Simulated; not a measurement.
# Mg4Ge4Ni4, r2SCAN: a self-consistent calculation at fixed positions

Program: an electronic-structure code (development build), plane waves with its own PAW datasets. The cell is a crystal's, with a point defect. It was generated, and needn't be a real material.

## Input

Lengths are in Å, energies in eV and positions fractional. Keys for the starting density, mixing and convergence are left out.

```yaml
crystal:
  lattice:
    - [6.522613, -0.00303, 0.00113]
    - [-0.001905, 4.097156, 0.020947]
    - [0.001212, 0.035718, 6.973158]
  atoms:
    - { symbol: Mg, position: [0.001771, 0.237995, 0.735197] }
    - { symbol: Mg, position: [0.511184, 0.727762, 0.200862] }
    - { symbol: Ge, position: [0.533098, 0.217888, 0.789425] }
    - { symbol: Mg, position: [0.952098, 0.773722, 0.301261] }
    - { symbol: Ni, position: [0.375713, 0.163683, 0.481275] }
    - { symbol: Ni, position: [0.187036, 0.823989, 0.924533] }
    - { symbol: Ni, position: [0.854365, 0.246381, 0.051206] }
    - { symbol: Ni, position: [0.709191, 0.815474, 0.584445] }
    - { symbol: Ge, position: [0.248068, 0.270352, 0.200756] }
    - { symbol: Ge, position: [0.242915, 0.755486, 0.66047] }
    - { symbol: Mg, position: [0.697849, 0.319738, 0.35266] }
    - { symbol: Ge, position: [0.841921, 0.760874, 0.890615] }
kpoints:
  mp_grid: { grid: [3, 5, 3], shift: [0.0, 0.0, 0.0] }
magnetization:
  spin_polarized: false
scf:
  occupations: { method: fermi_dirac }
  lower_state_search: "off"
hamiltonian:
  pseudopotentials: { kind: paw }
  xc: r2scan
basis:
  ecutwfc: 500
```

## Result

- Free energy: -48295.3157 eV per cell, -4024.6096 eV per atom (its zero depends on the PAW datasets)
- Energy extrapolated to zero smearing: -48295.2352 eV per cell
- Valence electrons: 168
- k-points at the start of the run: 23
- Spin: not polarised

Electrons near each atom are the smooth valence density's integral over a sphere (radii in Å: Mg 1.40, Ge 1.40, Ni 1.38). The spheres may overlap, only waves up to 11 Å⁻¹ are summed, and the values aren't ionic charges.

| Atom | Electrons |
|---|---|
| Mg 1 | 9.32 |
| Mg 2 | 9.07 |
| Ge 3 | 12.81 |
| Mg 4 | 9.08 |
| Ni 5 | 18.03 |
| Ni 6 | 18.25 |
| Ni 7 | 17.86 |
| Ni 8 | 17.75 |
| Ge 9 | 13.09 |
| Ge 10 | 13.75 |
| Mg 11 | 9.49 |
| Ge 12 | 13.43 |

Long-wave Fourier components of the smooth valence density, as the integral over the cell of the density times exp(-iG·r), in electrons:

| h k l | d, Å | Re | Im |
|---|---|---|---|
| 0 0 1 | 6.973 | 3.37 | 12.6 |
| 1 0 0 | 6.523 | 1.53 | 1.93 |
| 1 0 1 | 4.764 | 28.4 | 5.44 |
| 1 0 -1 | 4.763 | 26.1 | -0.95 |
| 0 1 0 | 4.097 | 20.6 | 0.18 |
| 0 1 1 | 3.548 | -23.0 | 12.3 |
| 0 1 -1 | 3.517 | 13.4 | -12.1 |
| 0 0 2 | 3.486 | -0.49 | -0.29 |
| 1 -1 0 | 3.471 | -0.91 | -18.3 |
| 1 1 0 | 3.468 | -3.08 | 5.89 |
| 2 0 0 | 3.261 | -26.3 | 13.5 |
| 1 -1 -1 | 3.118 | -19.5 | 17.5 |
| 1 1 1 | 3.116 | 21.3 | -4.32 |
| 1 -1 1 | 3.097 | -9.63 | -4.85 |

This state isn't known to be the ground state. Spin polarisation was switched off, and a magnetic state may lie much lower.
